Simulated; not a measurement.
# HoC2, BLYP: a self-consistent calculation at fixed positions

Program: an electronic-structure code (development build), plane waves with its own PAW datasets. The cell is a known structure type with other elements put in, at an estimated volume. It was generated, and needn't be a real material.

## Input

Lengths are in Å, energies in eV and positions fractional. Keys for the starting density, mixing and convergence are left out.

```yaml
crystal:
  lattice:
    - [0.0, 2.613265, 2.613265]
    - [2.613265, 0.0, 2.613265]
    - [2.613265, 2.613265, 0.0]
  atoms:
    - { symbol: Ho, position: [0.0, 0.0, 0.0] }
    - { symbol: C, position: [0.25, 0.25, 0.25] }
    - { symbol: C, position: [0.75, 0.75, 0.75] }
kpoints:
  mp_grid: { grid: [6, 6, 6], shift: [0.0, 0.0, 0.0] }
magnetization:
  spin_polarized: false
scf:
  occupations: { method: fermi_dirac }
  lower_state_search: "off"
hamiltonian:
  pseudopotentials: { kind: paw }
  xc: blyp
basis:
  ecutwfc: 420
```

## Result

- Free energy: -11838.4677 eV per cell, -3946.1559 eV per atom (its zero depends on the PAW datasets)
- Energy extrapolated to zero smearing: -11838.2916 eV per cell
- Valence electrons: 29
- k-points at the start of the run: 16
- Spin: not polarised

Electrons near each atom are the smooth valence density's integral over a sphere (radii in Å: Ho 1.40, C 1.06). The spheres may overlap, only waves up to 11 Å⁻¹ are summed, and the values aren't ionic charges.

| Atom | Electrons |
|---|---|
| Ho 1 | 19.72 |
| C 2 | 3.58 |
| C 3 | 3.58 |

Long-wave Fourier components of the smooth valence density, as the integral over the cell of the density times exp(-iG·r), in electrons:

| h k l | d, Å | Re | Im |
|---|---|---|---|
| 0 0 1 | 3.018 | 13.6 | 0.00 |
| 0 1 0 | 3.018 | 13.6 | 0.00 |
| 1 0 0 | 3.018 | 13.6 | 0.00 |
| 1 1 1 | 3.018 | 13.6 | 0.00 |
| 0 1 1 | 2.613 | 8.30 | 0.00 |
| 1 0 1 | 2.613 | 8.30 | 0.00 |
| 1 1 0 | 2.613 | 8.30 | 0.00 |
| 0 1 -1 | 1.848 | 10.3 | 0.00 |
| 1 0 -1 | 1.848 | 10.3 | 0.00 |
| 1 1 2 | 1.848 | 10.3 | 0.00 |
| 1 2 1 | 1.848 | 10.3 | 0.00 |
| 1 -1 0 | 1.848 | 10.3 | 0.00 |
| 2 1 1 | 1.848 | 10.3 | 0.00 |
| 0 1 2 | 1.576 | 6.47 | 0.00 |

This state isn't known to be the ground state. Spin polarisation was switched off, and a magnetic state may lie much lower.
